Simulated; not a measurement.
# PtK2Br6, r2SCAN: a self-consistent calculation at fixed positions

Program: an electronic-structure code (development build), plane waves with its own PAW datasets. The cell is a slab in vacuum. It was generated, and needn't be a real material.

## Input

Lengths are in Å, energies in eV and positions fractional. Keys for the starting density, mixing and convergence are left out.

```yaml
crystal:
  lattice:
    - [7.196939, 0.0, 0.0]
    - [3.74008, -6.169203, 0.0]
    - [0.0, 0.0, 21.83258694]
  atoms:
    - { symbol: Pt, position: [0.260504, 0.289199, 0.61067371] }
    - { symbol: K, position: [0.29811, 0.310121, 0.39965137] }
    - { symbol: K, position: [0.929424, 0.962832, 0.54452651] }
    - { symbol: Br, position: [0.431113, 0.436297, 0.54772899] }
    - { symbol: Br, position: [0.273051, 0.789854, 0.39365817] }
    - { symbol: Br, position: [0.756889, 0.800205, 0.39065091] }
    - { symbol: Br, position: [0.912528, 0.48606, 0.53931655] }
    - { symbol: Br, position: [0.831151, 0.269229, 0.38932629] }
    - { symbol: Br, position: [0.452735, 0.956017, 0.55140252] }
kpoints:
  mp_grid: { grid: [3, 3, 1], shift: [0.5, 0.0, 0.0] }
magnetization:
  spin_polarized: false
scf:
  occupations: { method: fermi_dirac, width: 0.0631 }
  lower_state_search: "off"
hamiltonian:
  pseudopotentials: { kind: paw }
  xc: r2scan
efield:
  axis: 3
  dipole_correction: true
basis:
  ecutwfc: 500
```

## Result

- Free energy: -32382.9697 eV per cell, -3598.1077 eV per atom (its zero depends on the PAW datasets)
- Energy extrapolated to zero smearing: -32382.8990 eV per cell
- Valence electrons: 78
- k-points at the start of the run: 5
- Spin: not polarised

Electrons near each atom are the smooth valence density's integral over a sphere (radii in Å: Pt 1.40, K 1.40, Br 1.40). The spheres may overlap, only waves up to 11 Å⁻¹ are summed, and the values aren't ionic charges.

| Atom | Electrons |
|---|---|
| Pt 1 | 16.80 |
| K 2 | 7.78 |
| K 3 | 7.78 |
| Br 4 | 6.08 |
| Br 5 | 5.87 |
| Br 6 | 5.89 |
| Br 7 | 5.98 |
| Br 8 | 5.86 |
| Br 9 | 6.05 |

Long-wave Fourier components of the smooth valence density, as its integral over the cell times exp(-iG·r), in electrons:

| h k l | d, Å | Re | Im |
|---|---|---|---|
| 0 0 1 | 21.833 | -65.2 | 1.36 |
| 0 0 2 | 10.916 | 33.3 | -4.75 |
| 0 0 3 | 7.277 | 1.97 | 10.3 |
| 1 1 0 | 6.279 | -16.0 | 8.27 |
| 0 1 0 | 6.169 | -2.34 | -16.2 |
| 1 0 0 | 6.154 | -0.14 | -15.4 |
| 1 1 1 | 6.034 | 9.06 | -15.9 |
| 1 1 -1 | 6.034 | 15.6 | 1.99 |
| 0 1 1 | 5.937 | 10.3 | 10.7 |
| 0 1 -1 | 5.937 | -7.12 | 14.1 |
| 1 0 1 | 5.923 | 8.59 | 10.6 |
| 1 0 -1 | 5.923 | -8.90 | 12.8 |
| 0 0 4 | 5.458 | -25.4 | -15.9 |
| 1 1 2 | 5.442 | 1.77 | 16.4 |

This state isn't known to be the ground state.
